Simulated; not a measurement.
# CaPdBi, PBE: a self-consistent calculation at fixed positions

Program: an electronic-structure code (development build), plane waves with its own PAW datasets. The cell is a known structure type with other elements put in, then strained and with its atoms displaced. It was generated, and needn't be a real material.

## Input

Lengths are in Å, energies in eV and positions fractional. Keys for the starting density, mixing and convergence are left out.

```yaml
crystal:
  lattice:
    - [0.014058, 3.358013, 3.493384]
    - [3.392172, 0.113423, 3.39402]
    - [3.472519, 3.338995, 0.033076]
  atoms:
    - { symbol: Ca, position: [0.946021, 0.005869, 0.05529] }
    - { symbol: Pd, position: [0.257534, 0.370674, 0.151731] }
    - { symbol: Bi, position: [0.446278, 0.633901, 0.422156] }
kpoints:
  mp_grid: { grid: [5, 5, 5], shift: [0.5, 0.0, 0.5] }
magnetization:
  spin_polarized: false
scf:
  occupations: { method: fermi_dirac }
  lower_state_search: "off"
hamiltonian:
  pseudopotentials: { kind: paw }
  xc: pbe
basis:
  ecutwfc: 420
```

## Result

- Free energy: -21187.4208 eV per cell, -7062.4736 eV per atom (its zero depends on the PAW datasets)
- Energy extrapolated to zero smearing: -21187.3865 eV per cell
- Valence electrons: 43
- k-points at the start of the run: 63
- Spin: not polarised

Electrons near each atom are the smooth valence density's integral over a sphere (radii in Å: Ca 1.40, Pd 1.40, Bi 1.40). The spheres may overlap, only waves up to 11 Å⁻¹ are summed, and the values aren't ionic charges.

| Atom | Electrons |
|---|---|
| Ca 1 | 8.69 |
| Pd 2 | 17.38 |
| Bi 3 | 12.96 |

Long-wave Fourier components of the smooth valence density, as its integral over the cell times exp(-iG·r), in electrons:

| h k l | d, Å | Re | Im |
|---|---|---|---|
| 1 1 1 | 3.966 | -0.67 | 13.5 |
| 1 0 0 | 3.941 | -3.77 | -15.0 |
| 0 0 1 | 3.911 | 5.59 | -18.3 |
| 0 1 0 | 3.789 | -9.29 | -2.79 |
| 1 1 0 | 3.425 | 4.93 | 6.78 |
| 0 1 1 | 3.424 | 1.52 | -3.63 |
| 1 0 1 | 3.289 | 1.37 | -0.43 |
| 1 0 -1 | 2.446 | 17.2 | -3.89 |
| 2 1 1 | 2.421 | 19.2 | 0.99 |
| 1 1 2 | 2.407 | 18.1 | 4.87 |
| 1 2 1 | 2.397 | 13.8 | -12.4 |
| 1 -1 0 | 2.339 | 13.1 | 12.8 |
| 0 1 -1 | 2.326 | 7.26 | -13.0 |
| 2 1 0 | 2.087 | 4.43 | 8.19 |

This state isn't known to be the ground state.
